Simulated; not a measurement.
# Na2Au2O4, HSE06: a self-consistent calculation at fixed positions

Program: an electronic-structure code (development build), plane waves with its own PAW datasets. The cell is strained, with displaced atoms. It was generated, and needn't be a real material.

## Input

Lengths are in Å, energies in eV and positions fractional. Keys for the starting density, mixing and convergence are left out.

```yaml
crystal:
  lattice:
    - [3.941459, -0.003916, -0.001535]
    - [1.976447, -5.804196, 0.033202]
    - [0.00224, 0.03396, -5.770298]
  atoms:
    - { symbol: Na, position: [0.303931, 0.380476, 0.723363] }
    - { symbol: Na, position: [0.678866, 0.616866, 0.244394] }
    - { symbol: Au, position: [0.987302, 0.02847, 0.748527] }
    - { symbol: Au, position: [0.026578, 0.963034, 0.243903] }
    - { symbol: O, position: [0.146093, 0.755015, 0.001735] }
    - { symbol: O, position: [0.899822, 0.219467, 0.507882] }
    - { symbol: O, position: [0.861479, 0.223007, 0.009994] }
    - { symbol: O, position: [0.142359, 0.760017, 0.514761] }
kpoints:
  mp_grid: { grid: [4, 2, 2], shift: [0, 0, 0] }
magnetization:
  spin_polarized: false
scf:
  occupations: { method: fermi_dirac }
hamiltonian:
  pseudopotentials: { kind: paw }
  xc: hse06
basis:
  ecutwfc: 420
```

## Result

The hybrid ran on the mesh above. Its free energy and density were then corrected to a 5×3×3 mesh, by adding the change that a PBE run showed between the two meshes.

- Free energy: -31539.7625 eV per cell, -3942.4703 eV per atom (its zero depends on the PAW datasets)
- Valence electrons: 80
- k-points at the start of the run: 12
- Spin: not polarised

Electrons near each atom are the smooth valence density's integral over a sphere (radii in Å: Na 1.40, Au 1.40, O 0.95). The spheres may overlap, only waves up to 11 Å⁻¹ are summed, and the values aren't ionic charges.

| Atom | Electrons |
|---|---|
| Na 1 | 8.25 |
| Na 2 | 8.26 |
| Au 3 | 18.66 |
| Au 4 | 18.46 |
| O 5 | 5.73 |
| O 6 | 5.80 |
| O 7 | 5.72 |
| O 8 | 5.67 |

Long-wave Fourier components of the smooth valence density, as its integral over the cell times exp(-iG·r), in electrons:

| h k l | d, Å | Re | Im |
|---|---|---|---|
| 0 1 0 | 5.802 | 22.7 | 0.96 |
| 0 0 1 | 5.770 | -0.55 | 0.29 |
| 0 1 -1 | 4.115 | -14.4 | 0.84 |
| 0 1 1 | 4.067 | 16.0 | 1.51 |
| 1 1 0 | 3.734 | 38.1 | -0.91 |
| 1 0 0 | 3.730 | 34.7 | -2.59 |
| 1 1 -1 | 3.139 | 12.2 | 0.21 |
| 1 0 1 | 3.139 | 9.61 | 2.97 |
| 1 1 1 | 3.131 | -9.53 | -0.94 |
| 1 0 -1 | 3.126 | -10.1 | 0.83 |
| 0 2 0 | 2.901 | 4.61 | -1.18 |
| 0 0 2 | 2.885 | -17.6 | -5.62 |
| 1 2 0 | 2.763 | 23.5 | 0.58 |
| 1 -1 0 | 2.758 | 20.9 | 0.67 |

This state isn't known to be the ground state.
